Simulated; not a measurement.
# SbAs2O8Cs, a composed functional: a self-consistent calculation at fixed positions

Program: an electronic-structure code (development build), plane waves with its own PAW datasets. The cell is a known structure type with other elements put in, then strained and with its atoms displaced. It was generated, and needn't be a real material.

## Input

Lengths are in Å, energies in eV and positions fractional. Keys for the starting density, mixing and convergence are left out.

```yaml
crystal:
  lattice:
    - [4.683975, -0.034776, -0.039538]
    - [-2.372105, 4.042841, 0.028683]
    - [-0.075608, 0.019684, 9.35663]
  atoms:
    - { symbol: Sb, position: [0.995091, 0.984533, 0.495167] }
    - { symbol: As, position: [0.33228, 0.662137, 0.687933] }
    - { symbol: As, position: [0.682185, 0.338992, 0.309253] }
    - { symbol: O, position: [0.343871, 0.678237, 0.850404] }
    - { symbol: O, position: [0.675931, 0.343594, 0.156252] }
    - { symbol: O, position: [0.347571, 0.046551, 0.375149] }
    - { symbol: O, position: [0.949831, 0.29994, 0.373628] }
    - { symbol: O, position: [0.694616, 0.645265, 0.376025] }
    - { symbol: O, position: [0.660136, 0.954316, 0.629648] }
    - { symbol: O, position: [0.065299, 0.705139, 0.629952] }
    - { symbol: O, position: [0.29772, 0.348809, 0.62602] }
    - { symbol: Cs, position: [0.995528, 0.006149, 0.004072] }
kpoints:
  mp_grid: { grid: [5, 5, 2], shift: [0.5, 0.5, 0.5] }
magnetization:
  spin_polarized: false
scf:
  occupations: { method: fermi_dirac }
  lower_state_search: "off"
hamiltonian:
  pseudopotentials: { kind: paw }
  xc: { exchange: slater, correlation: pbe }
basis:
  ecutwfc: 420
```

## Result

- Free energy: -25562.9583 eV per cell, -2130.2465 eV per atom (its zero depends on the PAW datasets)
- Energy extrapolated to zero smearing: -25562.9583 eV per cell
- Valence electrons: 102
- k-points at the start of the run: 25
- Spin: not polarised

Electrons near each atom are the smooth valence density's integral over a sphere (radii in Å: Sb 1.40, As 1.40, O 0.95, Cs 1.40). The spheres may overlap, only waves up to 11 Å⁻¹ are summed, and the values aren't ionic charges.

| Atom | Electrons |
|---|---|
| Sb 1 | 14.34 |
| As 2 | 20.20 |
| As 3 | 20.24 |
| O 4 | 5.93 |
| O 5 | 6.15 |
| O 6 | 5.99 |
| O 7 | 6.17 |
| O 8 | 6.08 |
| O 9 | 6.01 |
| O 10 | 6.20 |
| O 11 | 6.07 |
| Cs 12 | 6.67 |

Long-wave Fourier components of the smooth valence density, as its integral over the cell times exp(-iG·r), in electrons:

| h k l | d, Å | Re | Im |
|---|---|---|---|
| 0 0 1 | 9.356 | -34.2 | -0.52 |
| 0 0 2 | 4.678 | -5.12 | 0.25 |
| 1 -1 0 | 4.074 | -1.34 | 0.41 |
| 0 1 0 | 4.025 | -1.33 | 1.13 |
| 1 0 0 | 4.022 | 0.21 | 0.83 |
| 1 -1 -1 | 3.758 | 23.3 | 0.31 |
| 1 -1 1 | 3.713 | -32.8 | 0.87 |
| 1 0 -1 | 3.711 | -33.9 | 1.55 |
| 0 1 1 | 3.703 | -32.4 | -0.31 |
| 0 1 -1 | 3.692 | 23.0 | -1.31 |
| 1 0 1 | 3.679 | 23.2 | -1.29 |
| 0 0 3 | 3.119 | 23.7 | -0.66 |
| 1 -1 -2 | 3.098 | 12.7 | -0.22 |
| 1 0 -2 | 3.068 | 28.7 | -0.88 |

This state isn't known to be the ground state.
